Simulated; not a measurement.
# RhTlCr2, a composed functional: a self-consistent calculation at fixed positions

Program: an electronic-structure code (development build), plane waves with its own PAW datasets. The cell is a known structure type with other elements put in, at an estimated volume. It was generated, and needn't be a real material.

## Input

Lengths are in Å, energies in eV and positions fractional. Keys for the starting density, mixing and convergence are left out.

```yaml
crystal:
  lattice:
    - [3.549962, 0.0, 0.0]
    - [-1.774981, 3.074361, 0.0]
    - [-1.774981, 1.024787, 5.603144]
  atoms:
    - { symbol: Rh, position: [0.0, 0.0, 0.0], spin: 1.0 }
    - { symbol: Tl, position: [0.5, 0.5, 0.5], spin: 0.0 }
    - { symbol: Cr, position: [0.25, 0.75, 0.75], spin: -3.0 }
    - { symbol: Cr, position: [0.75, 0.25, 0.25], spin: 3.0 }
kpoints:
  mp_grid: { grid: [6, 6, 3], shift: [0, 0, 0] }
magnetization:
  spin_polarized: true
scf:
  occupations: { method: fermi_dirac, width: 0.1225 }
hamiltonian:
  pseudopotentials: { kind: paw }
  xc: { exchange: pbesol, correlation: pbesol, exx: { coeff: 0.45 } }
basis:
  ecutwfc: 420
```

## Result

- Free energy: -24466.2485 eV per cell, -6116.5621 eV per atom (its zero depends on the PAW datasets)
- Energy extrapolated to zero smearing: -24466.2466 eV per cell
- Valence electrons: 58
- k-points at the start of the run: 34
- Spin: collinear
- Total spin moment of the cell: about 0.0 μB

Electrons near each atom are the smooth valence density's integral over a sphere (radii in Å: Rh 1.40, Tl 1.40, Cr 1.40). The spheres may overlap, only waves up to 11 Å⁻¹ are summed, and the values aren't ionic charges. The spin moments are the program's own, from other spheres that don't overlap.

| Atom | Electrons | Spin moment, μB |
|---|---|---|
| Rh 1 | 16.60 | 0.01 |
| Tl 2 | 11.86 | 0.00 |
| Cr 3 | 13.71 | -3.65 |
| Cr 4 | 13.71 | 3.66 |

Long-wave Fourier components of the smooth valence density, as its integral over the cell times exp(-iG·r), in electrons:

| h k l | d, Å | Re | Im |
|---|---|---|---|
| 0 0 1 | 5.603 | 4.24 | 0.00 |
| 1 0 0 | 3.024 | 3.97 | 0.00 |
| 0 1 0 | 3.024 | 3.97 | 0.00 |
| 1 -1 -1 | 3.024 | 3.97 | 0.00 |
| 1 0 -1 | 2.887 | -1.36 | 0.00 |
| 0 1 1 | 2.887 | -1.36 | 0.00 |
| 1 -1 0 | 2.887 | -1.36 | 0.00 |
| 0 0 2 | 2.802 | -1.50 | 0.00 |
| 1 0 1 | 2.481 | 30.8 | 0.00 |
| 0 1 -1 | 2.481 | 30.8 | 0.00 |
| 1 -1 -2 | 2.481 | 30.8 | 0.00 |
| 1 0 -2 | 2.269 | 3.35 | 0.00 |
| 1 -1 1 | 2.269 | 3.35 | 0.00 |
| 0 1 2 | 2.269 | 3.35 | 0.00 |

This state isn't known to be the ground state.
